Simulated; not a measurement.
# YS2K, PBE: a self-consistent calculation at fixed positions

Program: an electronic-structure code (development build), plane waves with its own PAW datasets. The cell is a known structure type with other elements put in, then strained and with its atoms displaced. It was generated, and needn't be a real material.

## Input

Lengths are in Å, energies in eV and positions fractional. Keys for the starting density, mixing and convergence are left out.

```yaml
crystal:
  lattice:
    - [2.130326, 3.720041, 0.034092]
    - [-2.143912, 3.727885, -0.000762]
    - [0.066546, -2.448402, 7.464996]
  atoms:
    - { symbol: "Y", position: [0.003886, 0.017009, 0.002632] }
    - { symbol: S, position: [0.256234, 0.258259, 0.788683] }
    - { symbol: S, position: [0.729349, 0.727514, 0.212274] }
    - { symbol: K, position: [0.478687, 0.498516, 0.494831] }
kpoints:
  mp_grid: { grid: [5, 5, 3], shift: [0.5, 0.5, 0.0] }
magnetization:
  spin_polarized: false
scf:
  occupations: { method: fermi_dirac }
  lower_state_search: "off"
hamiltonian:
  pseudopotentials: { kind: paw }
  xc: pbe
basis:
  ecutwfc: 420
```

## Result

- Free energy: -7197.8261 eV per cell, -1799.4565 eV per atom (its zero depends on the PAW datasets)
- Energy extrapolated to zero smearing: -7197.8261 eV per cell
- Valence electrons: 32
- k-points at the start of the run: 38
- Spin: not polarised

Electrons near each atom are the smooth valence density's integral over a sphere (radii in Å: Y 1.40, S 1.32, K 1.40). The spheres may overlap, only waves up to 11 Å⁻¹ are summed, and the values aren't ionic charges.

| Atom | Electrons |
|---|---|
| Y 1 | 8.63 |
| S 2 | 5.27 |
| S 3 | 5.29 |
| K 4 | 7.83 |

Long-wave Fourier components of the smooth valence density, as the integral over the cell of the density times exp(-iG·r), in electrons:

| h k l | d, Å | Re | Im |
|---|---|---|---|
| 0 0 1 | 7.475 | 3.99 | -0.41 |
| 0 0 2 | 3.738 | 5.86 | 0.22 |
| 1 1 -1 | 3.668 | -0.08 | -1.42 |
| 1 0 0 | 3.663 | -0.21 | -0.97 |
| 0 1 0 | 3.657 | -0.39 | -0.76 |
| 1 1 0 | 3.544 | 5.01 | -0.61 |
| 0 1 -1 | 3.535 | 5.02 | -1.03 |
| 1 0 -1 | 3.495 | 5.04 | 0.20 |
| 1 0 1 | 3.116 | 16.0 | 0.87 |
| 1 1 -2 | 3.089 | 15.9 | 0.41 |
| 0 1 1 | 3.082 | 15.8 | -0.21 |
| 1 1 1 | 2.878 | -1.92 | -1.78 |
| 0 1 -2 | 2.874 | -1.77 | -0.21 |
| 1 0 -2 | 2.829 | -1.77 | -0.40 |

This state isn't known to be the ground state.
